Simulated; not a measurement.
# O6Ta2Ni2, PBE: a self-consistent calculation at fixed positions

Program: an electronic-structure code (development build), plane waves with its own PAW datasets. The cell is a known structure type with other elements put in, at an estimated volume. It was generated, and needn't be a real material.

## Input

Lengths are in Å, energies in eV and positions fractional. Keys for the starting density, mixing and convergence are left out.

```yaml
crystal:
  lattice:
    - [2.344147, -4.491567, 0.0]
    - [0.0, 2.857484, -4.183778]
    - [3.131031, 4.491567, 0.0]
  atoms:
    - { symbol: O, position: [0.53, 0.785, 0.67] }
    - { symbol: O, position: [0.215, 0.075, 0.67] }
    - { symbol: O, position: [0.925, 0.47, 0.67] }
    - { symbol: O, position: [0.47, 0.215, 0.33] }
    - { symbol: O, position: [0.785, 0.925, 0.33] }
    - { symbol: O, position: [0.075, 0.53, 0.33] }
    - { symbol: Ta, position: [0.142, 0.858, 0.426] }
    - { symbol: Ta, position: [0.858, 0.142, 0.574] }
    - { symbol: Ni, position: [0.352, 0.648, 0.056] }
    - { symbol: Ni, position: [0.648, 0.352, 0.944] }
kpoints:
  mp_grid: { grid: [4, 4, 4], shift: [0.0, 0.0, 0.0] }
magnetization:
  spin_polarized: false
scf:
  occupations: { method: cold, width: 0.028 }
  lower_state_search: "off"
hamiltonian:
  pseudopotentials: { kind: paw }
  xc: pbe
basis:
  ecutwfc: 420
```

## Result

- Free energy: -34944.0589 eV per cell, -3494.4059 eV per atom (its zero depends on the PAW datasets)
- Energy extrapolated to zero smearing: -34944.0583 eV per cell
- Valence electrons: 98
- k-points at the start of the run: 14
- Spin: not polarised

Electrons near each atom are the smooth valence density's integral over a sphere (radii in Å: O 0.95, Ta 1.40, Ni 1.38). The spheres may overlap, only waves up to 11 Å⁻¹ are summed, and the values aren't ionic charges.

| Atom | Electrons |
|---|---|
| O 1 | 5.98 |
| O 2 | 5.98 |
| O 3 | 5.98 |
| O 4 | 5.98 |
| O 5 | 5.98 |
| O 6 | 5.98 |
| Ta 7 | 13.51 |
| Ta 8 | 13.51 |
| Ni 9 | 17.29 |
| Ni 10 | 17.29 |

Long-wave Fourier components of the smooth valence density, as its integral over the cell times exp(-iG·r), in electrons:

| h k l | d, Å | Re | Im |
|---|---|---|---|
| 0 0 1 | 4.628 | -2.59 | 0.00 |
| 1 0 0 | 4.184 | -6.20 | 0.00 |
| 1 -1 -1 | 4.184 | -6.20 | 0.00 |
| 0 1 0 | 4.184 | -6.20 | 0.00 |
| 1 0 -1 | 3.709 | -15.4 | 0.00 |
| 0 1 1 | 3.709 | -15.4 | 0.00 |
| 1 -1 0 | 3.709 | -15.4 | 0.00 |
| 0 1 -1 | 2.722 | -30.5 | 0.00 |
| 1 0 1 | 2.722 | -30.5 | 0.00 |
| 1 -1 -2 | 2.722 | -30.5 | 0.00 |
| 2 -1 -1 | 2.533 | 23.9 | 0.00 |
| 1 1 0 | 2.533 | 23.9 | 0.00 |
| 1 -2 -1 | 2.533 | 23.9 | 0.00 |
| 1 0 -2 | 2.346 | 0.64 | 0.00 |

This state isn't known to be the ground state.
